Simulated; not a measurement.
# Zn2GaCuS3, r2SCAN: a self-consistent calculation at fixed positions

Program: an electronic-structure code (development build), plane waves with its own PAW datasets. The cell is a crystal's, with a point defect. It was generated, and needn't be a real material.

## Input

Lengths are in Å, energies in eV and positions fractional. Keys for the starting density, mixing and convergence are left out.

```yaml
crystal:
  lattice:
    - [-0.029283, 5.334498, 0.161865]
    - [5.265589, -0.029283, 0.028352]
    - [2.590166, 2.492824, -5.296278]
  atoms:
    - { symbol: Zn, position: [0.715382, 0.205745, 0.540991] }
    - { symbol: Zn, position: [0.260007, 0.697096, 0.516374] }
    - { symbol: Ga, position: [0.973914, 0.999289, 0.999345] }
    - { symbol: Cu, position: [0.531217, 0.525569, 0.976594] }
    - { symbol: S, position: [0.366318, 0.873606, 0.733801] }
    - { symbol: S, position: [0.148828, 0.111725, 0.266548] }
    - { symbol: S, position: [0.875537, 0.402527, 0.753971] }
kpoints:
  mp_grid: { grid: [4, 4, 4], shift: [0.5, 0.0, 0.5] }
magnetization:
  spin_polarized: false
scf:
  occupations: { method: fermi_dirac, width: 0.0316 }
  lower_state_search: "off"
hamiltonian:
  pseudopotentials: { kind: paw }
  xc: r2scan
basis:
  ecutwfc: 500
```

## Result

- Free energy: -19792.2570 eV per cell, -2827.4653 eV per atom (its zero depends on the PAW datasets)
- Energy extrapolated to zero smearing: -19792.2570 eV per cell
- Valence electrons: 74
- k-points at the start of the run: 32
- Spin: not polarised

Electrons near each atom are the smooth valence density's integral over a sphere (radii in Å: Zn 1.40, Ga 1.40, Cu 1.40, S 1.32). The spheres may overlap, only waves up to 11 Å⁻¹ are summed, and the values aren't ionic charges.

| Atom | Electrons |
|---|---|
| Zn 1 | 11.27 |
| Zn 2 | 11.50 |
| Ga 3 | 11.90 |
| Cu 4 | 18.52 |
| S 5 | 5.60 |
| S 6 | 5.33 |
| S 7 | 5.61 |

Long-wave Fourier components of the smooth valence density, as its integral over the cell times exp(-iG·r), in electrons:

| h k l | d, Å | Re | Im |
|---|---|---|---|
| 0 0 1 | 5.384 | 7.09 | 10.9 |
| 1 0 0 | 4.893 | -5.81 | 1.20 |
| 0 1 0 | 4.751 | -3.42 | 0.50 |
| 0 1 1 | 4.709 | -7.99 | -3.29 |
| 1 0 1 | 4.665 | -8.03 | 0.96 |
| 1 -1 0 | 3.767 | 4.31 | 3.59 |
| 1 1 1 | 3.723 | 10.6 | -4.72 |
| 1 -1 -1 | 3.138 | 40.4 | 6.50 |
| 1 1 0 | 3.136 | 38.2 | -5.69 |
| 1 0 -1 | 3.063 | 0.75 | 9.44 |
| 1 -1 1 | 3.037 | 38.9 | -11.5 |
| 1 1 2 | 2.993 | 40.8 | 8.81 |
| 0 1 -1 | 2.981 | -4.17 | 6.34 |
| 0 1 2 | 2.950 | -9.12 | -0.48 |

This state isn't known to be the ground state.
